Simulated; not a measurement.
# Th2O2S2, PBEsol: a self-consistent calculation at fixed positions

Program: an electronic-structure code (development build), plane waves with its own PAW datasets. The cell is strained, with displaced atoms. It was generated, and needn't be a real material.

## Input

Lengths are in Å, energies in eV and positions fractional. Keys for the starting density, mixing and convergence are left out.

```yaml
crystal:
  lattice:
    - [4.181605, -0.03805, 0.107795]
    - [-0.03805, 4.092263, 0.021815]
    - [0.183494, 0.037135, 6.521193]
  atoms:
    - { symbol: Th, position: [0.982541, 0.502677, 0.204467] }
    - { symbol: Th, position: [0.484392, 0.014549, 0.800658] }
    - { symbol: O, position: [0.001475, 0.001738, 0.003941] }
    - { symbol: O, position: [0.505273, 0.493194, 0.995826] }
    - { symbol: S, position: [0.013443, 0.475568, 0.635296] }
    - { symbol: S, position: [0.504482, 0.98439, 0.35111] }
kpoints:
  mp_grid: { grid: [4, 5, 3], shift: [0.5, 0.5, 0.0] }
magnetization:
  spin_polarized: false
scf:
  occupations: { method: fermi_dirac }
  lower_state_search: "off"
hamiltonian:
  pseudopotentials: { kind: paw }
  xc: pbesol
basis:
  ecutwfc: 420
```

## Result

- Free energy: -29016.7345 eV per cell, -4836.1224 eV per atom (its zero depends on the PAW datasets)
- Energy extrapolated to zero smearing: -29016.7345 eV per cell
- Valence electrons: 48
- k-points at the start of the run: 30
- Spin: not polarised

Electrons near each atom are the smooth valence density's integral over a sphere (radii in Å: Th 1.40, O 0.95, S 1.32). The spheres may overlap, only waves up to 11 Å⁻¹ are summed, and the values aren't ionic charges.

| Atom | Electrons |
|---|---|
| Th 1 | 8.49 |
| Th 2 | 8.49 |
| O 3 | 5.69 |
| O 4 | 5.68 |
| S 5 | 5.37 |
| S 6 | 5.37 |

Long-wave Fourier components of the smooth valence density, as its integral over the cell times exp(-iG·r), in electrons:

| h k l | d, Å | Re | Im |
|---|---|---|---|
| 0 0 1 | 6.514 | 10.3 | -0.36 |
| 1 0 0 | 4.176 | -0.02 | -0.02 |
| 0 1 0 | 4.091 | 0.01 | -0.97 |
| 1 0 1 | 3.605 | 0.96 | -4.54 |
| 0 1 1 | 3.483 | 1.55 | 3.83 |
| 0 1 -1 | 3.446 | -0.81 | -4.22 |
| 1 0 -1 | 3.433 | -1.63 | 4.61 |
| 0 0 2 | 3.257 | 0.88 | 0.15 |
| 1 -1 0 | 2.951 | -3.53 | -0.56 |
| 1 1 0 | 2.896 | -3.32 | -0.75 |
| 1 -1 1 | 2.718 | 9.36 | -0.92 |
| 1 1 1 | 2.692 | 9.02 | 0.20 |
| 1 -1 -1 | 2.658 | 9.09 | -1.31 |
| 1 0 2 | 2.638 | 0.34 | -7.65 |

This state isn't known to be the ground state.
